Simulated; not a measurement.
# Ge2Ho2Tb2, r2SCAN: a self-consistent calculation at fixed positions

Program: an electronic-structure code (development build), plane waves with its own PAW datasets. The cell is a known structure type with other elements put in, at an estimated volume. It was generated, and needn't be a real material.

## Input

Lengths are in Å, energies in eV and positions fractional. Keys for the starting density, mixing and convergence are left out.

```yaml
crystal:
  lattice:
    - [0.0, 4.25021601, 0.0]
    - [4.25021601, 0.0, 0.0]
    - [2.125108, 2.125108, -8.0081242]
  atoms:
    - { symbol: Ge, position: [0.136, 0.136, 0.728] }
    - { symbol: Ge, position: [0.864, 0.864, 0.272] }
    - { symbol: Ho, position: [0.5, 0.0, 0.0] }
    - { symbol: Ho, position: [0.0, 0.5, 0.0] }
    - { symbol: Tb, position: [0.333, 0.333, 0.334] }
    - { symbol: Tb, position: [0.667, 0.667, 0.666] }
kpoints:
  mp_grid: { grid: [5, 5, 3], shift: [0.5, 0.5, 0.5] }
magnetization:
  spin_polarized: false
scf:
  occupations: { method: fermi_dirac, width: 0.0523 }
  lower_state_search: standard
hamiltonian:
  pseudopotentials: { kind: paw }
  xc: r2scan
basis:
  ecutwfc: 500
```

## Result

- Free energy: -51168.0691 eV per cell, -8528.0115 eV per atom (its zero depends on the PAW datasets)
- Energy extrapolated to zero smearing: -51167.9291 eV per cell
- Valence electrons: 108
- k-points at the start of the run: 24
- Spin: not polarised

Electrons near each atom are the smooth valence density's integral over a sphere (radii in Å: Ge 1.40, Ho 1.40, Tb 1.40). The spheres may overlap, only waves up to 11 Å⁻¹ are summed, and the values aren't ionic charges.

| Atom | Electrons |
|---|---|
| Ge 1 | 13.15 |
| Ge 2 | 13.15 |
| Ho 3 | 19.13 |
| Ho 4 | 19.13 |
| Tb 5 | 16.77 |
| Tb 6 | 16.77 |

Long-wave Fourier components of the smooth valence density, as its integral over the cell times exp(-iG·r), in electrons:

| h k l | d, Å | Re | Im |
|---|---|---|---|
| 0 0 1 | 8.008 | 17.8 | 0.00 |
| 0 1 0 | 4.108 | 0.83 | 0.00 |
| 1 0 0 | 4.108 | 0.83 | 0.00 |
| 0 1 1 | 4.108 | 0.85 | 0.00 |
| 1 0 1 | 4.108 | 0.85 | 0.00 |
| 0 0 2 | 4.004 | -3.58 | 0.00 |
| 0 1 2 | 3.325 | 7.48 | 0.00 |
| 0 1 -1 | 3.325 | 7.50 | 0.00 |
| 1 0 2 | 3.325 | 7.48 | 0.00 |
| 1 0 -1 | 3.325 | 7.50 | 0.00 |
| 1 1 1 | 3.005 | 15.6 | 0.00 |
| 1 -1 0 | 3.005 | 15.6 | 0.00 |
| 1 1 0 | 2.814 | -39.5 | 0.00 |
| 1 1 2 | 2.814 | -39.5 | 0.00 |

This state isn't known to be the ground state.
